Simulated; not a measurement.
# Ru2As4Ti4Re2B4, a composed functional: a self-consistent calculation at fixed positions

Program: an electronic-structure code (development build), plane waves with its own PAW datasets. The cell is a stack of two films. It was generated, and needn't be a real material.

## Input

Lengths are in Å, energies in eV and positions fractional. Keys for the starting density, mixing and convergence are left out.

```yaml
crystal:
  lattice:
    - [6.158913, 0.017284, 0.088091]
    - [0.017279, 6.02014, 0.066761]
    - [0.096723, 0.073322, 6.718304]
  atoms:
    - { symbol: Ru, position: [0.614304, 0.541233, 0.190093] }
    - { symbol: Ru, position: [0.219825, 0.029996, 0.203338] }
    - { symbol: As, position: [0.812075, 0.878857, 0.27426] }
    - { symbol: As, position: [0.511953, 0.19243, 0.201494] }
    - { symbol: As, position: [0.253355, 0.666446, 0.287633] }
    - { symbol: As, position: [0.070344, 0.382992, 0.107146] }
    - { symbol: Ti, position: [0.553126, 0.321962, 0.610163] }
    - { symbol: Ti, position: [0.760536, 0.814946, 0.627862] }
    - { symbol: Ti, position: [0.24234, 0.02343, 0.631681] }
    - { symbol: Ti, position: [0.113017, 0.456858, 0.62844] }
    - { symbol: Re, position: [0.458475, 0.67437, 0.828034] }
    - { symbol: Re, position: [0.917006, 0.148551, 0.830853] }
    - { symbol: B, position: [0.80582, 0.53358, 0.832221] }
    - { symbol: B, position: [0.572566, 0.050951, 0.833864] }
    - { symbol: B, position: [0.039885, 0.79221, 0.840448] }
    - { symbol: B, position: [0.337654, 0.220219, 0.856814] }
kpoints:
  mp_grid: { grid: [3, 3, 3], shift: [0.0, 0.5, 0.0] }
magnetization:
  spin_polarized: false
scf:
  occupations: { method: gaussian, width: 0.0102 }
  lower_state_search: "off"
hamiltonian:
  pseudopotentials: { kind: paw }
  xc: { exchange: { slater: 0.74, rpw86: 0.26 }, correlation: pbe }
basis:
  ecutwfc: 420
```

## Result

- Free energy: -62291.6194 eV per cell, -3893.2262 eV per atom (its zero depends on the PAW datasets)
- Energy extrapolated to zero smearing: -62291.6189 eV per cell
- Valence electrons: 182
- k-points at the start of the run: 14
- Spin: not polarised

Electrons near each atom are the smooth valence density's integral over a sphere (radii in Å: Ru 1.40, As 1.40, Ti 1.40, Re 1.40, B 1.15). The spheres may overlap, only waves up to 11 Å⁻¹ are summed, and the values aren't ionic charges.

| Atom | Electrons |
|---|---|
| Ru 1 | 15.35 |
| Ru 2 | 15.71 |
| As 3 | 14.10 |
| As 4 | 14.92 |
| As 5 | 14.43 |
| As 6 | 14.19 |
| Ti 7 | 11.11 |
| Ti 8 | 11.44 |
| Ti 9 | 11.33 |
| Ti 10 | 11.01 |
| Re 11 | 13.64 |
| Re 12 | 13.87 |
| B 13 | 2.74 |
| B 14 | 3.01 |
| B 15 | 2.61 |
| B 16 | 2.92 |

Long-wave Fourier components of the smooth valence density, as its integral over the cell times exp(-iG·r), in electrons:

| h k l | d, Å | Re | Im |
|---|---|---|---|
| 0 0 1 | 6.715 | 6.79 | -13.5 |
| 1 0 0 | 6.157 | -6.75 | -9.83 |
| 0 1 0 | 6.019 | 0.74 | -2.99 |
| 1 0 1 | 4.604 | -5.68 | 6.05 |
| 0 1 1 | 4.532 | -0.16 | -9.31 |
| 1 0 -1 | 4.475 | 9.75 | -6.00 |
| 0 1 -1 | 4.434 | -9.27 | -10.5 |
| 1 1 0 | 4.315 | 1.37 | -2.48 |
| 1 -1 0 | 4.293 | 16.1 | 3.71 |
| 1 1 1 | 3.691 | 13.3 | -15.3 |
| 1 -1 1 | 3.624 | -18.6 | 9.53 |
| 1 -1 -1 | 3.610 | 14.6 | 10.5 |
| 1 1 -1 | 3.573 | -6.26 | -18.6 |
| 0 0 2 | 3.357 | -56.0 | -32.0 |

This state isn't known to be the ground state.
